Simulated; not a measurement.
# Au, HSE06: a self-consistent calculation at fixed positions

Program: an electronic-structure code (development build), plane waves with its own PAW datasets. The cell is a known structure type with other elements put in, at an estimated volume. It was generated, and needn't be a real material.

## Input

Lengths are in Å, energies in eV and positions fractional. Keys for the starting density, mixing and convergence are left out.

```yaml
crystal:
  lattice:
    - [0.0, 2.134304, 2.134304]
    - [2.134304, 0.0, 2.134304]
    - [2.134304, 2.134304, 0.0]
  atoms:
    - { symbol: Au, position: [0.0, 0.0, 0.0] }
kpoints:
  mp_grid: { grid: [4, 4, 4], shift: [0, 0, 0] }
magnetization:
  spin_polarized: false
scf:
  occupations: { method: fermi_dirac }
hamiltonian:
  pseudopotentials: { kind: paw }
  xc: hse06
basis:
  ecutwfc: 420
```

## Result

The hybrid ran on the mesh above. Its free energy and density were then corrected to a 7×7×7 mesh, by adding the change that a PBE run showed between the two meshes.

- Free energy: -13152.2139 eV per cell, -13152.2139 eV per atom (its zero depends on the PAW datasets)
- Valence electrons: 19
- k-points at the start of the run: 8
- Spin: not polarised

Electrons near each atom are the smooth valence density's integral over a sphere (radii in Å: Au 1.40). The spheres may overlap, only waves up to 11 Å⁻¹ are summed, and the values aren't ionic charges.

| Atom | Electrons |
|---|---|
| Au 1 | 17.70 |

Long-wave Fourier components of the smooth valence density, as its integral over the cell times exp(-iG·r), in electrons:

| h k l | d, Å | Re | Im |
|---|---|---|---|
| 0 0 1 | 2.465 | 9.55 | 0.00 |
| 0 1 0 | 2.465 | 9.55 | 0.00 |
| 1 0 0 | 2.465 | 9.55 | 0.00 |
| 1 1 1 | 2.465 | 9.55 | 0.00 |
| 0 1 1 | 2.134 | 7.88 | 0.00 |
| 1 0 1 | 2.134 | 7.88 | 0.00 |
| 1 1 0 | 2.134 | 7.88 | 0.00 |
| 0 1 -1 | 1.509 | 3.87 | 0.00 |
| 1 0 -1 | 1.509 | 3.87 | 0.00 |
| 1 1 2 | 1.509 | 3.87 | 0.00 |
| 1 -1 0 | 1.509 | 3.87 | 0.00 |
| 1 2 1 | 1.509 | 3.87 | 0.00 |
| 2 1 1 | 1.509 | 3.87 | 0.00 |
| 0 1 2 | 1.287 | 2.28 | 0.00 |

This state isn't known to be the ground state.
